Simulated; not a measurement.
# Zr2In2Ge2, PBE: a self-consistent calculation at fixed positions

Program: an electronic-structure code (development build), plane waves with its own PAW datasets. The cell is a known structure type with other elements put in, then strained and with its atoms displaced. It was generated, and needn't be a real material.

## Input

Lengths are in Å, energies in eV and positions fractional. Keys for the starting density, mixing and convergence are left out.

```yaml
crystal:
  lattice:
    - [3.57308, -0.041271, 0.011156]
    - [-0.041271, 3.592367, 0.018052]
    - [0.02505, 0.040535, 8.000467]
  atoms:
    - { symbol: Zr, position: [0.008788, 0.509649, 0.240832] }
    - { symbol: Zr, position: [0.48756, 0.041128, 0.748287] }
    - { symbol: In, position: [0.009403, 0.485635, 0.607791] }
    - { symbol: In, position: [0.491055, 0.997356, 0.381854] }
    - { symbol: Ge, position: [0.001154, 0.959253, 0.9846] }
    - { symbol: Ge, position: [0.488169, 0.515921, 0.003111] }
kpoints:
  mp_grid: { grid: [5, 5, 3], shift: [0.5, 0.0, 0.5] }
magnetization:
  spin_polarized: false
scf:
  occupations: { method: fermi_dirac }
  lower_state_search: "off"
hamiltonian:
  pseudopotentials: { kind: paw }
  xc: pbe
basis:
  ecutwfc: 420
```

## Result

- Free energy: -28151.0406 eV per cell, -4691.8401 eV per atom (its zero depends on the PAW datasets)
- Energy extrapolated to zero smearing: -28150.9621 eV per cell
- Valence electrons: 78
- k-points at the start of the run: 38
- Spin: not polarised

Electrons near each atom are the smooth valence density's integral over a sphere (radii in Å: Zr 1.40, In 1.40, Ge 1.40). The spheres may overlap, only waves up to 11 Å⁻¹ are summed, and the values aren't ionic charges.

| Atom | Electrons |
|---|---|
| Zr 1 | 10.51 |
| Zr 2 | 10.52 |
| In 3 | 11.85 |
| In 4 | 11.83 |
| Ge 5 | 13.54 |
| Ge 6 | 13.55 |

Long-wave Fourier components of the smooth valence density, as its integral over the cell times exp(-iG·r), in electrons:

| h k l | d, Å | Re | Im |
|---|---|---|---|
| 0 0 1 | 8.000 | 8.77 | 0.45 |
| 0 0 2 | 4.000 | 9.06 | 0.80 |
| 0 1 0 | 3.591 | -0.48 | 1.73 |
| 1 0 0 | 3.572 | 0.03 | -2.85 |
| 0 1 1 | 3.289 | 2.00 | 7.65 |
| 1 0 1 | 3.270 | 0.22 | -1.49 |
| 0 1 -1 | 3.264 | -2.89 | 0.62 |
| 1 0 -1 | 3.254 | -0.05 | 1.18 |
| 0 1 2 | 2.686 | -2.27 | 20.0 |
| 1 0 2 | 2.673 | 0.69 | -11.9 |
| 0 0 3 | 2.667 | 23.9 | 2.65 |
| 0 1 -2 | 2.659 | -0.04 | -11.8 |
| 1 0 -2 | 2.656 | 0.82 | 11.5 |
| 1 -1 0 | 2.562 | -5.00 | -1.68 |

This state isn't known to be the ground state.
